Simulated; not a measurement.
# Pb2Ag2BrO2, PBE: a self-consistent calculation at fixed positions

Program: an electronic-structure code (development build), plane waves with its own PAW datasets. The cell is a crystal's, with a point defect. It was generated, and needn't be a real material.

## Input

Lengths are in Å, energies in eV and positions fractional. Keys for the starting density, mixing and convergence are left out.

```yaml
crystal:
  lattice:
    - [4.152475, 0.070592, 0.011043]
    - [0.070592, 4.018055, -0.00471]
    - [0.030707, -0.013096, 11.374531]
  atoms:
    - { symbol: Pb, position: [0.322545, 0.246171, 0.886591] }
    - { symbol: Pb, position: [0.754879, 0.796083, 0.099346] }
    - { symbol: Ag, position: [0.259584, 0.272019, 0.324242] }
    - { symbol: Ag, position: [0.772676, 0.774183, 0.657231] }
    - { symbol: Br, position: [0.223291, 0.280426, 0.601331] }
    - { symbol: O, position: [0.71662, 0.297556, 0.023159] }
    - { symbol: O, position: [0.327141, 0.71541, 0.023549] }
kpoints:
  mp_grid: { grid: [4, 5, 2], shift: [0.0, 0.5, 0.5] }
magnetization:
  spin_polarized: false
scf:
  occupations: { method: fermi_dirac }
  lower_state_search: "off"
hamiltonian:
  pseudopotentials: { kind: paw }
  xc: pbe
basis:
  ecutwfc: 420
```

## Result

- Free energy: -42907.9482 eV per cell, -6129.7069 eV per atom (its zero depends on the PAW datasets)
- Energy extrapolated to zero smearing: -42907.8897 eV per cell
- Valence electrons: 85
- k-points at the start of the run: 20
- Spin: not polarised

Electrons near each atom are the smooth valence density's integral over a sphere (radii in Å: Pb 1.40, Ag 1.40, Br 1.40, O 0.95). The spheres may overlap, only waves up to 11 Å⁻¹ are summed, and the values aren't ionic charges.

| Atom | Electrons |
|---|---|
| Pb 1 | 11.86 |
| Pb 2 | 12.17 |
| Ag 3 | 17.75 |
| Ag 4 | 17.83 |
| Br 5 | 6.01 |
| O 6 | 5.63 |
| O 7 | 5.62 |

Long-wave Fourier components of the smooth valence density, as its integral over the cell times exp(-iG·r), in electrons:

| h k l | d, Å | Re | Im |
|---|---|---|---|
| 0 0 1 | 11.374 | 8.78 | 1.97 |
| 0 0 2 | 5.687 | 1.01 | -10.1 |
| 1 0 0 | 4.151 | -5.42 | -3.03 |
| 0 1 0 | 4.016 | -0.27 | -4.51 |
| 1 0 1 | 3.906 | -19.3 | 4.12 |
| 1 0 -1 | 3.892 | 4.27 | 2.97 |
| 0 0 3 | 3.792 | 31.5 | 3.44 |
| 0 1 -1 | 3.790 | 11.3 | -0.13 |
| 0 1 1 | 3.784 | -11.2 | 4.17 |
| 1 0 2 | 3.361 | 31.8 | -2.24 |
| 1 0 -2 | 3.344 | -39.0 | 9.63 |
| 0 1 -2 | 3.284 | -36.8 | 7.13 |
| 0 1 2 | 3.277 | 33.8 | -1.00 |
| 1 1 0 | 2.937 | -31.7 | 9.95 |

This state isn't known to be the ground state.
